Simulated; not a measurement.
# ReRhO6Sr2, r2SCAN +U: a self-consistent calculation at fixed positions

Program: an electronic-structure code (development build), plane waves with its own PAW datasets. The cell is a known structure type with other elements put in, at an estimated volume. It was generated, and needn't be a real material.

## Input

Lengths are in Å, energies in eV and positions fractional. Keys for the starting density, mixing and convergence are left out.

```yaml
crystal:
  lattice:
    - [0.0, 5.667383, 0.0]
    - [5.667383, 0.0, 0.0]
    - [2.833691, 2.833691, -4.046181]
  atoms:
    - { symbol: Re, position: [0.5, 0.5, 0.0] }
    - { symbol: Rh, position: [0.0, 0.0, 0.0] }
    - { symbol: O, position: [0.2277, 0.2861, 0.0] }
    - { symbol: O, position: [0.2861, 0.7723, 0.0] }
    - { symbol: O, position: [0.7723, 0.7139, 0.0] }
    - { symbol: O, position: [0.7139, 0.2277, 0.0] }
    - { symbol: O, position: [0.2571, 0.2571, 0.4858] }
    - { symbol: O, position: [0.7429, 0.7429, 0.5142] }
    - { symbol: Sr, position: [0.75, 0.25, 0.5] }
    - { symbol: Sr, position: [0.25, 0.75, 0.5] }
kpoints:
  mp_grid: { grid: [4, 4, 5], shift: [0.5, 0.5, 0.5] }
magnetization:
  spin_polarized: false
scf:
  occupations: { method: fermi_dirac, width: 0.0189 }
  lower_state_search: "off"
hamiltonian:
  pseudopotentials: { kind: paw }
  xc: r2scan
  hubbard:
    projectors: all-electron-ortho-atomic
    sites:
      - { species: Re, l: d, u_eff: 0.89 }
      - { species: Rh, l: d, u_eff: 0.67 }
basis:
  ecutwfc: 500
```

## Result

- Free energy: -27821.6375 eV per cell, -2782.1638 eV per atom (its zero depends on the PAW datasets)
- Energy extrapolated to zero smearing: -27821.6316 eV per cell
- Valence electrons: 88
- k-points at the start of the run: 40
- Spin: not polarised

Electrons near each atom are the smooth valence density's integral over a sphere (radii in Å: Re 1.40, Rh 1.40, O 0.95, Sr 1.40). The spheres may overlap, only waves up to 11 Å⁻¹ are summed, and the values aren't ionic charges.

| Atom | Electrons |
|---|---|
| Re 1 | 14.32 |
| Rh 2 | 16.44 |
| O 3 | 5.74 |
| O 4 | 5.74 |
| O 5 | 5.74 |
| O 6 | 5.74 |
| O 7 | 5.73 |
| O 8 | 5.73 |
| Sr 9 | 7.99 |
| Sr 10 | 7.99 |

Eigenvalues of the Hubbard occupation matrices (for one spin):

- Re 1 5d: 0.40 0.41 0.49 0.49 0.66
- Rh 2 4d: 0.44 0.46 0.96 0.96 0.98

Long-wave Fourier components of the smooth valence density, as its integral over the cell times exp(-iG·r), in electrons:

| h k l | d, Å | Re | Im |
|---|---|---|---|
| 0 1 0 | 4.642 | 1.11 | 0.00 |
| 1 0 0 | 4.642 | 1.11 | 0.00 |
| 0 1 1 | 4.642 | 1.11 | 0.00 |
| 1 0 1 | 4.642 | 1.11 | 0.00 |
| 0 0 1 | 4.046 | 21.3 | 0.00 |
| 1 -1 0 | 4.007 | 20.3 | 0.00 |
| 1 1 1 | 4.007 | 20.3 | 0.00 |
| 1 1 0 | 2.847 | 17.1 | 0.00 |
| 1 1 2 | 2.847 | 17.1 | 0.00 |
| 1 -1 1 | 2.847 | 17.1 | 0.00 |
| 1 -1 -1 | 2.847 | 17.1 | 0.00 |
| 0 2 1 | 2.834 | 18.8 | 0.00 |
| 2 0 1 | 2.834 | 18.8 | 0.00 |
| 0 1 -1 | 2.436 | 2.78 | 0.00 |

This state isn't known to be the ground state.
